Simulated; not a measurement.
# Ir3Bi3In3, PBE: a self-consistent calculation at fixed positions

Program: an electronic-structure code (development build), plane waves with its own PAW datasets. The cell is a known structure type with other elements put in, at an estimated volume. It was generated, and needn't be a real material.

## Input

Lengths are in Å, energies in eV and positions fractional. Keys for the starting density, mixing and convergence are left out.

```yaml
crystal:
  lattice:
    - [7.626078, 0.0, 0.0]
    - [-3.813039, 6.604382, 0.0]
    - [0.0, 0.0, 4.154727]
  atoms:
    - { symbol: Ir, position: [0.3333, 0.6667, 0.0] }
    - { symbol: Ir, position: [0.6667, 0.3333, 0.0] }
    - { symbol: Ir, position: [0.0, 0.0, 0.5] }
    - { symbol: Bi, position: [0.585, 0.0, 0.5] }
    - { symbol: Bi, position: [0.415, 0.415, 0.5] }
    - { symbol: Bi, position: [0.0, 0.585, 0.5] }
    - { symbol: In, position: [0.245, 0.0, 0.0] }
    - { symbol: In, position: [0.755, 0.755, 0.0] }
    - { symbol: In, position: [0.0, 0.245, 0.0] }
kpoints:
  mp_grid: { grid: [3, 3, 4], shift: [0.0, 0.0, 0.5] }
magnetization:
  spin_polarized: false
scf:
  occupations: { method: fermi_dirac, width: 0.0201 }
  lower_state_search: "off"
hamiltonian:
  pseudopotentials: { kind: paw }
  xc: pbe
basis:
  ecutwfc: 420
```

## Result

- Free energy: -89788.1709 eV per cell, -9976.4634 eV per atom (its zero depends on the PAW datasets)
- Energy extrapolated to zero smearing: -89788.1651 eV per cell
- Valence electrons: 135
- k-points at the start of the run: 8
- Spin: not polarised

Electrons near each atom are the smooth valence density's integral over a sphere (radii in Å: Ir 1.40, Bi 1.40, In 1.40). The spheres may overlap, only waves up to 11 Å⁻¹ are summed, and the values aren't ionic charges.

| Atom | Electrons |
|---|---|
| Ir 1 | 15.76 |
| Ir 2 | 15.76 |
| Ir 3 | 15.89 |
| Bi 4 | 12.71 |
| Bi 5 | 12.71 |
| Bi 6 | 12.71 |
| In 7 | 11.47 |
| In 8 | 11.48 |
| In 9 | 11.47 |

Long-wave Fourier components of the smooth valence density, as its integral over the cell times exp(-iG·r), in electrons:

| h k l | d, Å | Re | Im |
|---|---|---|---|
| 1 0 0 | 6.604 | 2.82 | 0.00 |
| 0 1 0 | 6.604 | 2.82 | 0.00 |
| 1 -1 0 | 6.604 | 2.81 | 0.00 |
| 0 0 1 | 4.155 | 10.1 | 0.00 |
| 1 1 0 | 3.813 | 15.9 | 1.02 |
| 2 -1 0 | 3.813 | 15.9 | -1.02 |
| 1 -2 0 | 3.813 | 15.9 | 1.02 |
| 0 1 1 | 3.517 | -7.23 | 0.00 |
| 0 1 -1 | 3.517 | -7.23 | 0.00 |
| 1 0 1 | 3.517 | -7.23 | 0.00 |
| 1 0 -1 | 3.517 | -7.23 | 0.00 |
| 1 -1 1 | 3.517 | -7.24 | 0.00 |
| 1 -1 -1 | 3.517 | -7.24 | 0.00 |
| 2 0 0 | 3.302 | 8.82 | 0.00 |

This state isn't known to be the ground state.
